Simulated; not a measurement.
# Ce2Cd2Cs2Se6, PBE: a self-consistent calculation at fixed positions

Program: an electronic-structure code (development build), plane waves with its own PAW datasets. The cell is strained, with displaced atoms. It was generated, and needn't be a real material.

## Input

Lengths are in Å, energies in eV and positions fractional. Keys for the starting density, mixing and convergence are left out.

```yaml
crystal:
  lattice:
    - [4.278656, -0.018444, 0.000832]
    - [2.172443, -7.922844, 0.056582]
    - [-0.002165, 0.081436, -11.58508]
  atoms:
    - { symbol: Ce, position: [0.057419, 0.00446, 0.985007] }
    - { symbol: Ce, position: [0.99135, 0.01211, 0.498032] }
    - { symbol: Cd, position: [0.432573, 0.067266, 0.771611] }
    - { symbol: Cd, position: [0.479894, 0.922316, 0.245731] }
    - { symbol: Cs, position: [0.724401, 0.524163, 0.757196] }
    - { symbol: Cs, position: [0.211859, 0.475683, 0.237436] }
    - { symbol: Se, position: [0.087049, 0.902568, 0.74395] }
    - { symbol: Se, position: [0.927948, 0.123715, 0.265245] }
    - { symbol: Se, position: [0.351502, 0.251822, 0.92424] }
    - { symbol: Se, position: [0.620024, 0.762298, 0.444718] }
    - { symbol: Se, position: [0.661591, 0.738548, 0.042149] }
    - { symbol: Se, position: [0.364504, 0.256733, 0.555252] }
kpoints:
  mp_grid: { grid: [5, 3, 2], shift: [0.5, 0.0, 0.5] }
magnetization:
  spin_polarized: false
scf:
  occupations: { method: fermi_dirac }
  lower_state_search: "off"
hamiltonian:
  pseudopotentials: { kind: paw }
  xc: pbe
basis:
  ecutwfc: 420
```

## Result

- Free energy: -73830.0161 eV per cell, -6152.5013 eV per atom (its zero depends on the PAW datasets)
- Energy extrapolated to zero smearing: -73829.6915 eV per cell
- Valence electrons: 178
- k-points at the start of the run: 15
- Spin: not polarised

Electrons near each atom are the smooth valence density's integral over a sphere (radii in Å: Ce 1.40, Cd 1.40, Cs 1.40, Se 1.40). The spheres may overlap, only waves up to 11 Å⁻¹ are summed, and the values aren't ionic charges.

| Atom | Electrons |
|---|---|
| Ce 1 | 9.34 |
| Ce 2 | 9.30 |
| Cd 3 | 19.13 |
| Cd 4 | 18.77 |
| Cs 5 | 6.70 |
| Cs 6 | 6.68 |
| Se 7 | 15.31 |
| Se 8 | 15.12 |
| Se 9 | 15.28 |
| Se 10 | 15.04 |
| Se 11 | 14.98 |
| Se 12 | 15.01 |

Long-wave Fourier components of the smooth valence density, as its integral over the cell times exp(-iG·r), in electrons:

| h k l | d, Å | Re | Im |
|---|---|---|---|
| 0 0 1 | 11.584 | 1.55 | 3.86 |
| 0 1 0 | 7.913 | 61.4 | -1.94 |
| 0 1 -1 | 6.577 | -17.0 | -0.81 |
| 0 1 1 | 6.491 | 14.4 | 3.78 |
| 0 0 2 | 5.792 | -15.1 | 11.4 |
| 0 1 -2 | 4.706 | -29.3 | -4.40 |
| 0 1 2 | 4.643 | -19.4 | 11.1 |
| 1 1 0 | 4.139 | -32.0 | -15.2 |
| 1 0 0 | 4.122 | -26.4 | -11.9 |
| 0 2 0 | 3.956 | -4.99 | 0.62 |
| 1 1 -1 | 3.903 | 9.94 | -1.10 |
| 1 1 1 | 3.893 | -22.2 | -4.25 |
| 1 0 1 | 3.887 | 20.6 | -3.73 |
| 1 0 -1 | 3.879 | -22.2 | -0.01 |

This state isn't known to be the ground state.
